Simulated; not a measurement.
# CrGe3In, a composed functional: a self-consistent calculation at fixed positions

Program: an electronic-structure code (development build), plane waves with its own PAW datasets. The cell is a known structure type with other elements put in, then strained and with its atoms displaced. It was generated, and needn't be a real material.

## Input

Lengths are in Å, energies in eV and positions fractional. Keys for the starting density, mixing and convergence are left out.

```yaml
crystal:
  lattice:
    - [4.472428, -0.012869, 0.011507]
    - [-0.012869, 4.458022, -0.019272]
    - [0.011507, -0.019272, 4.430505]
  atoms:
    - { symbol: Cr, position: [0.528408, 0.516504, 0.472659] }
    - { symbol: Ge, position: [0.464698, 0.479699, 0.970059] }
    - { symbol: Ge, position: [0.965861, 0.551006, 0.519596] }
    - { symbol: Ge, position: [0.548859, 0.001836, 0.467031] }
    - { symbol: In, position: [0.973471, 0.013224, 0.073476] }
kpoints:
  mp_grid: { grid: [4, 4, 4], shift: [0.5, 0.0, 0.5] }
magnetization:
  spin_polarized: false
scf:
  occupations: { method: methfessel_paxton, width: 0.2579 }
  lower_state_search: "off"
hamiltonian:
  pseudopotentials: { kind: paw }
  xc: { exchange: r2scan, correlation: pbe }
basis:
  ecutwfc: 500
```

## Result

- Free energy: -21896.6262 eV per cell, -4379.3252 eV per atom (its zero depends on the PAW datasets)
- Energy extrapolated to zero smearing: -21896.6243 eV per cell
- Valence electrons: 69
- k-points at the start of the run: 32
- Spin: not polarised

Electrons near each atom are the smooth valence density's integral over a sphere (radii in Å: Cr 1.40, Ge 1.40, In 1.40). The spheres may overlap, only waves up to 11 Å⁻¹ are summed, and the values aren't ionic charges.

| Atom | Electrons |
|---|---|
| Cr 1 | 14.77 |
| Ge 2 | 13.12 |
| Ge 3 | 13.42 |
| Ge 4 | 13.30 |
| In 5 | 11.49 |

Long-wave Fourier components of the smooth valence density, as its integral over the cell times exp(-iG·r), in electrons:

| h k l | d, Å | Re | Im |
|---|---|---|---|
| 1 0 0 | 4.472 | -12.8 | 7.11 |
| 0 1 0 | 4.458 | -12.7 | 2.43 |
| 0 0 1 | 4.430 | -14.1 | -5.14 |
| 1 -1 0 | 3.166 | 9.32 | -0.06 |
| 0 1 -1 | 3.156 | 6.95 | 1.03 |
| 1 0 1 | 3.156 | 8.34 | -8.24 |
| 1 1 0 | 3.148 | 7.29 | 5.37 |
| 1 0 -1 | 3.139 | 4.97 | -7.27 |
| 0 1 1 | 3.129 | 6.31 | -12.6 |
| 1 -1 1 | 2.588 | 23.4 | 3.08 |
| 1 1 -1 | 2.569 | 23.0 | 4.23 |
| 1 -1 -1 | 2.564 | 20.1 | 6.59 |
| 1 1 1 | 2.563 | 22.5 | 0.14 |
| 2 0 0 | 2.236 | 32.9 | 1.34 |

This state isn't known to be the ground state.
